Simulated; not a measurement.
# Ba2F2Zn2Sb2, PBE: a self-consistent calculation at fixed positions

Program: an electronic-structure code (development build), plane waves with its own PAW datasets. The cell matches entry 7203813 of the Crystallography Open Database, at 1.039 times its volume per atom.

## Input

Lengths are in Å, energies in eV and positions fractional. Keys for the starting density, mixing and convergence are left out.

```yaml
crystal:
  lattice:
    - [4.495719, 0.0, 0.0]
    - [0.0, 4.495719, 0.0]
    - [0.0, 0.0, 9.90531]
  atoms:
    - { symbol: Ba, position: [0.75, 0.75, 0.35079], spin: 0.125 }
    - { symbol: Ba, position: [0.25, 0.25, 0.64921], spin: 0.125 }
    - { symbol: F, position: [0.25, 0.75, 0.5], spin: 0.125 }
    - { symbol: F, position: [0.75, 0.25, 0.5], spin: 0.125 }
    - { symbol: Zn, position: [0.25, 0.75, 0.0], spin: 0.125 }
    - { symbol: Zn, position: [0.75, 0.25, 0.0], spin: 0.125 }
    - { symbol: Sb, position: [0.25, 0.25, 0.16604], spin: 0.125 }
    - { symbol: Sb, position: [0.75, 0.75, 0.83396], spin: 0.125 }
kpoints:
  mp_grid: { grid: [4, 4, 2], shift: [0.5, 0.5, 0.5] }
magnetization:
  spin_polarized: true
scf:
  occupations: { method: fermi_dirac, width: 0.026 }
hamiltonian:
  pseudopotentials: { kind: paw }
  xc: pbe
basis:
  ecutwfc: 420
total_charge: 1.0
```

## Result

- Free energy: -33139.8516 eV per cell, -4142.4814 eV per atom (its zero depends on the PAW datasets)
- Energy extrapolated to zero smearing: -33139.8433 eV per cell
- Valence electrons: 87
- k-points at the start of the run: 3
- Spin: collinear, with every site's spin moment under 0.01 μB

Electrons near each atom are the smooth valence density's integral over a sphere (radii in Å: Ba 1.40, F 0.96, Zn 1.40, Sb 1.40). The spheres may overlap, only waves up to 11 Å⁻¹ are summed, and the values aren't ionic charges.

| Atom | Electrons |
|---|---|
| Ba 1 | 7.32 |
| Ba 2 | 7.32 |
| F 3 | 6.68 |
| F 4 | 6.68 |
| Zn 5 | 11.09 |
| Zn 6 | 11.09 |
| Sb 7 | 13.08 |
| Sb 8 | 13.08 |

Long-wave Fourier components of the smooth valence density, as its integral over the cell times exp(-iG·r), in electrons:

| h k l | d, Å | Re | Im |
|---|---|---|---|
| 0 0 1 | 9.905 | 13.0 | 0.00 |
| 0 0 2 | 4.953 | 17.9 | 0.00 |
| 0 1 1 | 4.094 | -10.5 | 0.00 |
| 0 1 -1 | 4.094 | 10.5 | 0.00 |
| 1 0 1 | 4.094 | -10.5 | 0.00 |
| 1 0 -1 | 4.094 | 10.5 | 0.00 |
| 0 1 2 | 3.329 | -24.5 | 0.00 |
| 0 1 -2 | 3.329 | 24.5 | 0.00 |
| 1 0 2 | 3.329 | -24.5 | 0.00 |
| 1 0 -2 | 3.329 | 24.5 | 0.00 |
| 0 0 3 | 3.302 | -5.43 | 0.00 |
| 1 1 0 | 3.179 | 2.54 | 0.00 |
| 1 -1 0 | 3.179 | -2.54 | 0.00 |
| 1 1 1 | 3.027 | 0.89 | 0.00 |

This state isn't known to be the ground state.
